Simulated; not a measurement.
# Sn2Ir2Tb, r2SCAN +U with spin-orbit coupling: a self-consistent calculation at fixed positions

Program: an electronic-structure code (development build), plane waves with its own PAW datasets. The cell is a known structure type with other elements put in, then strained and with its atoms displaced. It was generated, and needn't be a real material.

## Input

Lengths are in Å, energies in eV and positions fractional. Keys for the starting density, mixing and convergence are left out.

```yaml
crystal:
  lattice:
    - [-0.040347, 4.452329, 0.158143]
    - [4.395367, -0.040347, 0.04303]
    - [2.124574, 2.011444, -5.411762]
  atoms:
    - { symbol: Sn, position: [0.346021, 0.316958, 0.274652] }
    - { symbol: Sn, position: [0.628341, 0.604787, 0.732891] }
    - { symbol: Ir, position: [0.718737, 0.247007, 0.475023] }
    - { symbol: Ir, position: [0.214715, 0.748117, 0.53734] }
    - { symbol: Tb, position: [0.008159, 0.007666, 0.008817] }
kpoints:
  mp_grid: { grid: [4, 5, 3], shift: [0.5, 0.5, 0.0] }
magnetization:
  noncollinear: true
  spin_orbit: true
scf:
  occupations: { method: gaussian, width: 0.045 }
hamiltonian:
  pseudopotentials: { kind: paw_fr }
  xc: r2scan
  hubbard:
    projectors: all-electron-ortho-atomic
    sites: [{ species: Ir, l: d, u_eff: 1.58 }]
    double_counting: amf
basis:
  ecutwfc: 500
```

## Result

- Free energy: -45837.6962 eV per cell, -9167.5392 eV per atom (its zero depends on the PAW datasets)
- Energy extrapolated to zero smearing: -45837.6930 eV per cell
- Valence electrons: 81
- k-points at the start of the run: 30
- Spin: spinor wavefunctions, with every site's spin moment under 0.01 μB

Electrons near each atom are the smooth valence density's integral over a sphere (radii in Å: Sn 1.40, Ir 1.40, Tb 1.40). The spheres may overlap, only waves up to 11 Å⁻¹ are summed, and the values aren't ionic charges.

| Atom | Electrons |
|---|---|
| Sn 1 | 12.83 |
| Sn 2 | 12.70 |
| Ir 3 | 16.19 |
| Ir 4 | 16.17 |
| Tb 5 | 16.68 |

Eigenvalues of the Hubbard occupation matrices (spin and orbital together):

- Ir 3 5d: 0.69 0.69 0.80 0.80 0.83 0.83 0.88 0.88 0.90 0.90
- Ir 4 5d: 0.68 0.68 0.80 0.80 0.84 0.84 0.88 0.88 0.90 0.90

Long-wave Fourier components of the smooth valence density, as its integral over the cell times exp(-iG·r), in electrons:

| h k l | d, Å | Re | Im |
|---|---|---|---|
| 0 0 1 | 5.501 | -15.5 | 0.29 |
| 1 0 0 | 4.226 | 1.57 | -1.75 |
| 0 1 0 | 4.110 | 1.87 | -3.77 |
| 0 1 1 | 4.052 | -4.95 | -4.46 |
| 1 0 1 | 4.022 | 4.62 | -1.51 |
| 1 -1 0 | 3.155 | 8.16 | -6.96 |
| 1 1 1 | 3.095 | 7.65 | -0.60 |
| 1 0 -1 | 2.933 | 21.0 | 0.45 |
| 0 1 -1 | 2.844 | 27.6 | 3.80 |
| 0 1 2 | 2.788 | 29.8 | 0.21 |
| 1 -1 -1 | 2.780 | 26.7 | 5.02 |
| 1 1 0 | 2.774 | 25.6 | 1.94 |
| 0 0 2 | 2.751 | 12.6 | -1.78 |
| 1 0 2 | 2.735 | 16.0 | -2.24 |

A later search on this cell and these settings reached a state 1050 meV per atom lower, so the state above isn't the ground state. An open f shell has many self-consistent states, and a run often ends in a higher one.
